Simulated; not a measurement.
# As4Cu2Pr2, a composed functional: a self-consistent calculation at fixed positions

Program: an electronic-structure code (development build), plane waves with its own PAW datasets. The cell is a known structure type with other elements put in, then strained and with its atoms displaced. It was generated, and needn't be a real material.

## Input

Lengths are in Å, energies in eV and positions fractional. Keys for the starting density, mixing and convergence are left out.

```yaml
crystal:
  lattice:
    - [4.060204, -0.088048, 0.108847]
    - [-0.088048, 4.059706, 0.051697]
    - [0.256949, 0.122037, 9.637496]
  atoms:
    - { symbol: As, position: [0.212799, 0.264962, 0.654537] }
    - { symbol: As, position: [0.786473, 0.723697, 0.320492] }
    - { symbol: Cu, position: [0.761441, 0.237366, 0.989781] }
    - { symbol: Cu, position: [0.228081, 0.731806, 0.012691] }
    - { symbol: Pr, position: [0.226796, 0.300487, 0.254386] }
    - { symbol: Pr, position: [0.735071, 0.800854, 0.742038] }
    - { symbol: As, position: [0.762299, 0.226637, 0.49978] }
    - { symbol: As, position: [0.206886, 0.865598, 0.505093] }
kpoints:
  mp_grid: { grid: [5, 5, 2], shift: [0.5, 0.5, 0.5] }
magnetization:
  spin_polarized: false
scf:
  occupations: { method: fermi_dirac }
  lower_state_search: "off"
hamiltonian:
  pseudopotentials: { kind: paw }
  xc:
    exchange: { pbe: { weight: 1.0, kappa: 0.922, mu: 0.217 } }
    correlation: lda
basis:
  ecutwfc: 420
```

## Result

- Free energy: -46886.4387 eV per cell, -5860.8048 eV per atom (its zero depends on the PAW datasets)
- Energy extrapolated to zero smearing: -46886.0669 eV per cell
- Valence electrons: 124
- k-points at the start of the run: 25
- Spin: not polarised

Electrons near each atom are the smooth valence density's integral over a sphere (radii in Å: As 1.40, Cu 1.40, Pr 1.40). The spheres may overlap, only waves up to 11 Å⁻¹ are summed, and the values aren't ionic charges.

| Atom | Electrons |
|---|---|
| As 1 | 14.65 |
| As 2 | 14.41 |
| Cu 3 | 18.23 |
| Cu 4 | 18.24 |
| Pr 5 | 10.64 |
| Pr 6 | 10.61 |
| As 7 | 14.52 |
| As 8 | 14.68 |

Long-wave Fourier components of the smooth valence density, as its integral over the cell times exp(-iG·r), in electrons:

| h k l | d, Å | Re | Im |
|---|---|---|---|
| 0 0 1 | 9.624 | -6.93 | -0.99 |
| 0 0 2 | 4.812 | 28.1 | -3.70 |
| 0 1 0 | 4.056 | 6.00 | -3.02 |
| 1 0 0 | 4.053 | 13.4 | 0.60 |
| 1 0 1 | 3.810 | -0.57 | -0.90 |
| 0 1 1 | 3.774 | -0.80 | 10.1 |
| 0 1 -1 | 3.702 | -16.3 | -1.81 |
| 1 0 -1 | 3.665 | -6.18 | 2.95 |
| 0 0 3 | 3.208 | 30.7 | 5.35 |
| 1 0 2 | 3.186 | -17.4 | -2.94 |
| 0 1 2 | 3.144 | -2.36 | -6.09 |
| 0 1 -2 | 3.061 | 20.8 | -4.51 |
| 1 0 -2 | 3.020 | 24.4 | -1.52 |
| 1 -1 0 | 2.933 | -15.3 | -0.29 |

This state isn't known to be the ground state.
